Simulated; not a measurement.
# Sn6V6Fe12, a composed functional +U: a self-consistent calculation at fixed positions

Program: an electronic-structure code (development build), plane waves with its own PAW datasets. The cell is a slab in vacuum. It was generated, and needn't be a real material.

## Input

Lengths are in Å, energies in eV and positions fractional. Keys for the starting density, mixing and convergence are left out.

```yaml
crystal:
  lattice:
    - [4.276784, 0.0, 0.0]
    - [2.292647, -3.596264, 0.0]
    - [0.0, 0.0, 32.742663]
  atoms:
    - { symbol: Sn, position: [0.159835, 0.076823, 0.0463] }
    - { symbol: Sn, position: [0.535797, 0.426915, 0.138404] }
    - { symbol: Sn, position: [0.954829, 0.687136, 0.243459] }
    - { symbol: Sn, position: [0.356654, 0.080067, 0.347895] }
    - { symbol: Sn, position: [0.728001, 0.367718, 0.449809] }
    - { symbol: Sn, position: [0.181786, 0.589355, 0.552539] }
    - { symbol: V, position: [0.887704, 0.719768, 0.093283] }
    - { symbol: V, position: [0.267435, 0.1163, 0.185031] }
    - { symbol: V, position: [0.698101, 0.355892, 0.293434] }
    - { symbol: V, position: [0.016389, 0.680641, 0.403257] }
    - { symbol: V, position: [0.482605, 0.992366, 0.49925] }
    - { symbol: V, position: [0.841136, 0.313565, 0.604876] }
    - { symbol: Fe, position: [0.49255, 0.454815, 0.066508] }
    - { symbol: Fe, position: [0.873972, 0.790313, 0.16823] }
    - { symbol: Fe, position: [0.319403, 0.056088, 0.268732] }
    - { symbol: Fe, position: [0.750589, 0.374887, 0.370782] }
    - { symbol: Fe, position: [0.123639, 0.746993, 0.483449] }
    - { symbol: Fe, position: [0.455288, 0.003921, 0.574644] }
    - { symbol: Fe, position: [0.862141, 0.813404, 0.014438] }
    - { symbol: Fe, position: [0.243947, 0.046259, 0.114899] }
    - { symbol: Fe, position: [0.583886, 0.369465, 0.221002] }
    - { symbol: Fe, position: [0.021417, 0.698226, 0.328465] }
    - { symbol: Fe, position: [0.356051, 0.030978, 0.419893] }
    - { symbol: Fe, position: [0.848592, 0.29522, 0.525764] }
kpoints:
  mp_grid: { grid: [5, 5, 1], shift: [0.0, 0.0, 0.0] }
magnetization:
  spin_polarized: false
scf:
  occupations: { method: cold, width: 0.0209 }
  lower_state_search: "off"
hamiltonian:
  pseudopotentials: { kind: paw }
  xc: { exchange: pbe, correlation: pbe }
  hubbard:
    projectors: all-electron-ortho-atomic
    sites: [{ species: V, l: d, u_eff: 4.9 }]
basis:
  ecutwfc: 420
```

## Result

- Free energy: -107342.3037 eV per cell, -4472.5960 eV per atom (its zero depends on the PAW datasets)
- Energy extrapolated to zero smearing: -107342.3034 eV per cell
- Valence electrons: 354
- k-points at the start of the run: 13
- Spin: not polarised

Electrons near each atom are the smooth valence density's integral over a sphere (radii in Å: Sn 1.40, V 1.40, Fe 1.40). The spheres may overlap, only waves up to 11 Å⁻¹ are summed, and the values aren't ionic charges.

| Atom | Electrons |
|---|---|
| Sn 1 | 12.90 |
| Sn 2 | 12.96 |
| Sn 3 | 12.87 |
| Sn 4 | 13.01 |
| Sn 5 | 12.86 |
| Sn 6 | 12.93 |
| V 7 | 12.57 |
| V 8 | 12.56 |
| V 9 | 12.40 |
| V 10 | 12.50 |
| V 11 | 12.56 |
| V 12 | 11.90 |
| Fe 13 | 16.29 |
| Fe 14 | 16.33 |
| Fe 15 | 16.15 |
| Fe 16 | 16.24 |
| Fe 17 | 16.43 |
| Fe 18 | 16.13 |
| Fe 19 | 15.46 |
| Fe 20 | 16.59 |
| Fe 21 | 16.16 |
| Fe 22 | 16.16 |
| Fe 23 | 16.31 |
| Fe 24 | 16.22 |

Eigenvalues of the Hubbard occupation matrices (for one spin):

- V 7 3d: 0.15 0.16 0.50 0.54 0.62
- V 8 3d: 0.15 0.17 0.47 0.51 0.66
- V 9 3d: 0.13 0.14 0.45 0.58 0.65
- V 10 3d: 0.14 0.15 0.52 0.54 0.59
- V 11 3d: 0.14 0.15 0.48 0.55 0.64
- V 12 3d: 0.07 0.09 0.14 0.72 0.85

Long-wave Fourier components of the smooth valence density, as the integral over the cell of the density times exp(-iG·r), in electrons:

| h k l | d, Å | Re | Im |
|---|---|---|---|
| 0 0 1 | 32.743 | -60.0 | -160 |
| 0 0 2 | 16.371 | 47.0 | -42.2 |
| 0 0 3 | 10.914 | -28.1 | -17.2 |
| 0 0 4 | 8.186 | 1.19 | -46.0 |
| 0 0 5 | 6.548 | 2.09 | 3.70 |
| 0 0 6 | 5.457 | -13.0 | -23.7 |
| 0 0 7 | 4.678 | 2.63 | -4.61 |
| 0 0 8 | 4.093 | 3.58 | -1.39 |
| 1 1 0 | 3.745 | -7.35 | -3.49 |
| 1 1 1 | 3.720 | 6.57 | 24.9 |
| 1 1 -1 | 3.720 | -5.91 | 12.1 |
| 1 1 2 | 3.650 | 8.29 | -6.27 |
| 1 1 -2 | 3.650 | 7.70 | -1.17 |
| 0 0 9 | 3.638 | -5.62 | -17.5 |

This state isn't known to be the ground state. Spin polarisation was switched off, and a magnetic state may lie much lower.
